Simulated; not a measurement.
# Cd2Se2, a composed functional: a self-consistent calculation at fixed positions

Program: an electronic-structure code (development build), plane waves with its own PAW datasets. The cell is strained, with displaced atoms. It was generated, and needn't be a real material.

## Input

Lengths are in Å, energies in eV and positions fractional. Keys for the starting density, mixing and convergence are left out.

```yaml
crystal:
  lattice:
    - [2.161079, 3.769564, -0.0177]
    - [-2.112005, 3.741231, 0.005307]
    - [-0.037549, -0.011677, 6.987154]
  atoms:
    - { symbol: Cd, position: [0.675793, 0.661704, 0.015641] }
    - { symbol: Cd, position: [0.353817, 0.313536, 0.497108] }
    - { symbol: Se, position: [0.669164, 0.682316, 0.384716] }
    - { symbol: Se, position: [0.350323, 0.334629, 0.885092] }
kpoints:
  mp_grid: { grid: [5, 5, 3], shift: [0.0, 0.0, 0.0] }
magnetization:
  spin_polarized: false
scf:
  occupations: { method: fermi_dirac }
  lower_state_search: "off"
hamiltonian:
  pseudopotentials: { kind: paw }
  xc: { exchange: b88, correlation: pbe }
basis:
  ecutwfc: 420
```

## Result

- Free energy: -27509.4455 eV per cell, -6877.3614 eV per atom (its zero depends on the PAW datasets)
- Energy extrapolated to zero smearing: -27509.4446 eV per cell
- Valence electrons: 72
- k-points at the start of the run: 38
- Spin: not polarised

Electrons near each atom are the smooth valence density's integral over a sphere (radii in Å: Cd 1.40, Se 1.40). The spheres may overlap, only waves up to 11 Å⁻¹ are summed, and the values aren't ionic charges.

| Atom | Electrons |
|---|---|
| Cd 1 | 18.79 |
| Cd 2 | 18.78 |
| Se 3 | 15.17 |
| Se 4 | 15.09 |

Long-wave Fourier components of the smooth valence density, as its integral over the cell times exp(-iG·r), in electrons:

| h k l | d, Å | Re | Im |
|---|---|---|---|
| 0 0 1 | 6.987 | -0.03 | -2.13 |
| 1 1 0 | 3.755 | -27.8 | 1.66 |
| 1 0 0 | 3.735 | -29.4 | 2.32 |
| 0 1 0 | 3.693 | -25.1 | -0.46 |
| 0 0 2 | 3.493 | 32.1 | 21.4 |
| 1 1 -1 | 3.312 | 15.5 | -12.0 |
| 1 0 -1 | 3.309 | -12.6 | 9.41 |
| 1 1 1 | 3.303 | -12.8 | -7.15 |
| 1 0 1 | 3.279 | 15.2 | 9.40 |
| 0 1 1 | 3.275 | 11.7 | 9.90 |
| 0 1 -1 | 3.255 | -17.2 | 9.61 |
| 1 0 -2 | 2.565 | -15.6 | 10.6 |
| 1 1 -2 | 2.562 | -9.79 | 9.11 |
| 1 1 2 | 2.554 | -16.7 | -7.98 |

This state isn't known to be the ground state.
